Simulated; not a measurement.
# YbMg, a composed functional: a self-consistent calculation at fixed positions

Program: an electronic-structure code (development build), plane waves with its own PAW datasets. The cell is a known structure type with other elements put in, at an estimated volume. It was generated, and needn't be a real material.

## Input

Lengths are in Å, energies in eV and positions fractional. Keys for the starting density, mixing and convergence are left out.

```yaml
crystal:
  lattice:
    - [3.638129, 0.0, 0.0]
    - [0.0, 3.638129, 0.0]
    - [0.0, 0.0, 3.638129]
  atoms:
    - { symbol: Yb, position: [0.5, 0.5, 0.5], spin: 1.0 }
    - { symbol: Mg, position: [0.0, 0.0, 0.0] }
kpoints:
  mp_grid: { grid: [5, 5, 5], shift: [0, 0, 0] }
magnetization:
  spin_polarized: true
scf:
  occupations: { method: fermi_dirac }
hamiltonian:
  pseudopotentials: { kind: paw }
  xc: { preset: r2scan0, exx: 0.338 }
basis:
  ecutwfc: 500
```

## Result

- Free energy: -15724.7909 eV per cell, -7862.3955 eV per atom (its zero depends on the PAW datasets)
- Energy extrapolated to zero smearing: -15724.7860 eV per cell
- Valence electrons: 34
- k-points at the start of the run: 10
- Spin: collinear
- Total spin moment of the cell: about 1.0 μB

Electrons near each atom are the smooth valence density's integral over a sphere (radii in Å: Yb 1.40, Mg 1.40). The spheres may overlap, only waves up to 11 Å⁻¹ are summed, and the values aren't ionic charges. The spin moments are the program's own, from other spheres that don't overlap.

| Atom | Electrons | Spin moment, μB |
|---|---|---|
| Yb 1 | 21.80 | 1.02 |
| Mg 2 | 9.07 | 0.00 |

Long-wave Fourier components of the smooth valence density, as its integral over the cell times exp(-iG·r), in electrons:

| h k l | d, Å | Re | Im |
|---|---|---|---|
| 0 0 1 | 3.638 | -10.2 | 0.00 |
| 0 1 0 | 3.638 | -10.2 | 0.00 |
| 1 0 0 | 3.638 | -10.2 | 0.00 |
| 0 1 1 | 2.572 | 21.2 | 0.00 |
| 0 1 -1 | 2.572 | 21.2 | 0.00 |
| 1 0 1 | 2.572 | 21.2 | 0.00 |
| 1 0 -1 | 2.572 | 21.2 | 0.00 |
| 1 1 0 | 2.572 | 21.2 | 0.00 |
| 1 -1 0 | 2.572 | 21.2 | 0.00 |
| 1 1 1 | 2.100 | -6.51 | 0.00 |
| 1 1 -1 | 2.100 | -6.51 | 0.00 |
| 1 -1 1 | 2.100 | -6.51 | 0.00 |
| 1 -1 -1 | 2.100 | -6.51 | 0.00 |
| 0 0 2 | 1.819 | 16.0 | 0.00 |

This state isn't known to be the ground state.
